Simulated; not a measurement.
# Li2Pt, PBE: a self-consistent calculation at fixed positions

Program: an electronic-structure code (development build), plane waves with its own PAW datasets. The cell is strained, with displaced atoms. It was generated, and needn't be a real material.

## Input

Lengths are in Å, energies in eV and positions fractional. Keys for the starting density, mixing and convergence are left out.

```yaml
crystal:
  lattice:
    - [4.117339, 0.004724, -0.003517]
    - [-2.054578, 3.564661, 0.002357]
    - [-0.002223, 0.000437, 2.598989]
  atoms:
    - { symbol: Li, position: [0.341733, 0.709358, 0.503326] }
    - { symbol: Li, position: [0.632763, 0.335306, 0.564221] }
    - { symbol: Pt, position: [0.002653, 0.997016, 0.063287] }
kpoints:
  mp_grid: { grid: [5, 5, 7], shift: [0.5, 0.5, 0.5] }
magnetization:
  spin_polarized: false
scf:
  occupations: { method: fermi_dirac }
  lower_state_search: "off"
hamiltonian:
  pseudopotentials: { kind: paw }
  xc: pbe
basis:
  ecutwfc: 420
```

## Result

- Free energy: -12933.9247 eV per cell, -4311.3082 eV per atom (its zero depends on the PAW datasets)
- Energy extrapolated to zero smearing: -12933.9161 eV per cell
- Valence electrons: 24
- k-points at the start of the run: 88
- Spin: not polarised

Electrons near each atom are the smooth valence density's integral over a sphere (radii in Å: Li 1.40, Pt 1.40). The spheres may overlap, only waves up to 11 Å⁻¹ are summed, and the values aren't ionic charges.

| Atom | Electrons |
|---|---|
| Li 1 | 3.13 |
| Li 2 | 3.11 |
| Pt 3 | 17.10 |

Long-wave Fourier components of the smooth valence density, as its integral over the cell times exp(-iG·r), in electrons:

| h k l | d, Å | Re | Im |
|---|---|---|---|
| 1 0 0 | 3.570 | 10.0 | -0.43 |
| 0 1 0 | 3.567 | 11.0 | 0.47 |
| 1 -1 0 | 3.562 | 10.5 | -0.92 |
| 0 0 1 | 2.599 | 5.27 | -2.91 |
| 1 0 -1 | 2.102 | 8.64 | 3.24 |
| 1 -1 -1 | 2.101 | 7.36 | 2.86 |
| 0 1 1 | 2.101 | 8.02 | -3.15 |
| 0 1 -1 | 2.100 | 6.93 | 2.84 |
| 1 0 1 | 2.100 | 7.68 | -2.97 |
| 1 -1 1 | 2.098 | 8.25 | -2.88 |
| 1 1 0 | 2.061 | 9.55 | -0.17 |
| 2 -1 0 | 2.059 | 9.46 | 0.54 |
| 1 -2 0 | 2.057 | 9.42 | 0.70 |
| 2 0 0 | 1.785 | 4.34 | -0.28 |

This state isn't known to be the ground state.
